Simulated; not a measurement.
# Ba4Hg2, PBE: a self-consistent calculation at fixed positions

Program: an electronic-structure code (development build), plane waves with its own PAW datasets. The cell is strained, with displaced atoms. It was generated, and needn't be a real material.

## Input

Lengths are in Å, energies in eV and positions fractional. Keys for the starting density, mixing and convergence are left out.

```yaml
crystal:
  lattice:
    - [-0.007656, 8.557202, 0.000604]
    - [4.280937, -0.003828, 0.000525]
    - [2.137604, 2.136841, -7.734813]
  atoms:
    - { symbol: Ba, position: [0.191724, 0.383655, 0.243621] }
    - { symbol: Ba, position: [0.684057, 0.398221, 0.245792] }
    - { symbol: Ba, position: [0.311202, 0.630561, 0.735345] }
    - { symbol: Ba, position: [0.817618, 0.618929, 0.74223] }
    - { symbol: Hg, position: [0.989811, 0.018427, 0.995719] }
    - { symbol: Hg, position: [0.50456, 0.026316, 0.991804] }
kpoints:
  mp_grid: { grid: [3, 4, 3], shift: [0.5, 0.0, 0.0] }
magnetization:
  spin_polarized: false
scf:
  occupations: { method: fermi_dirac }
  lower_state_search: "off"
hamiltonian:
  pseudopotentials: { kind: paw }
  xc: pbe
basis:
  ecutwfc: 420
```

## Result

- Free energy: -51427.4190 eV per cell, -8571.2365 eV per atom (its zero depends on the PAW datasets)
- Energy extrapolated to zero smearing: -51427.3057 eV per cell
- Valence electrons: 80
- k-points at the start of the run: 19
- Spin: not polarised

Electrons near each atom are the smooth valence density's integral over a sphere (radii in Å: Ba 1.40, Hg 1.40). The spheres may overlap, only waves up to 11 Å⁻¹ are summed, and the values aren't ionic charges.

| Atom | Electrons |
|---|---|
| Ba 1 | 7.34 |
| Ba 2 | 7.35 |
| Ba 3 | 7.34 |
| Ba 4 | 7.35 |
| Hg 5 | 18.57 |
| Hg 6 | 18.57 |

Long-wave Fourier components of the smooth valence density, as its integral over the cell times exp(-iG·r), in electrons:

| h k l | d, Å | Re | Im |
|---|---|---|---|
| 1 0 0 | 8.248 | -0.09 | 1.45 |
| 0 0 1 | 7.735 | 36.5 | 1.42 |
| 1 0 1 | 6.585 | 0.03 | 2.08 |
| 1 0 -1 | 5.015 | 0.19 | 1.61 |
| 0 1 0 | 4.126 | 14.9 | -3.56 |
| 0 1 1 | 4.126 | 16.8 | -3.18 |
| 2 0 0 | 4.124 | 15.9 | 1.30 |
| 2 0 1 | 4.124 | 15.9 | 1.75 |
| 1 0 2 | 3.927 | -0.57 | 0.85 |
| 0 0 2 | 3.868 | 10.1 | 0.30 |
| 1 -1 0 | 3.802 | 0.04 | 0.23 |
| 1 1 1 | 3.797 | -0.14 | 1.83 |
| 1 -1 -1 | 3.591 | 0.01 | 1.90 |
| 1 1 0 | 3.587 | 0.21 | 1.70 |

This state isn't known to be the ground state.
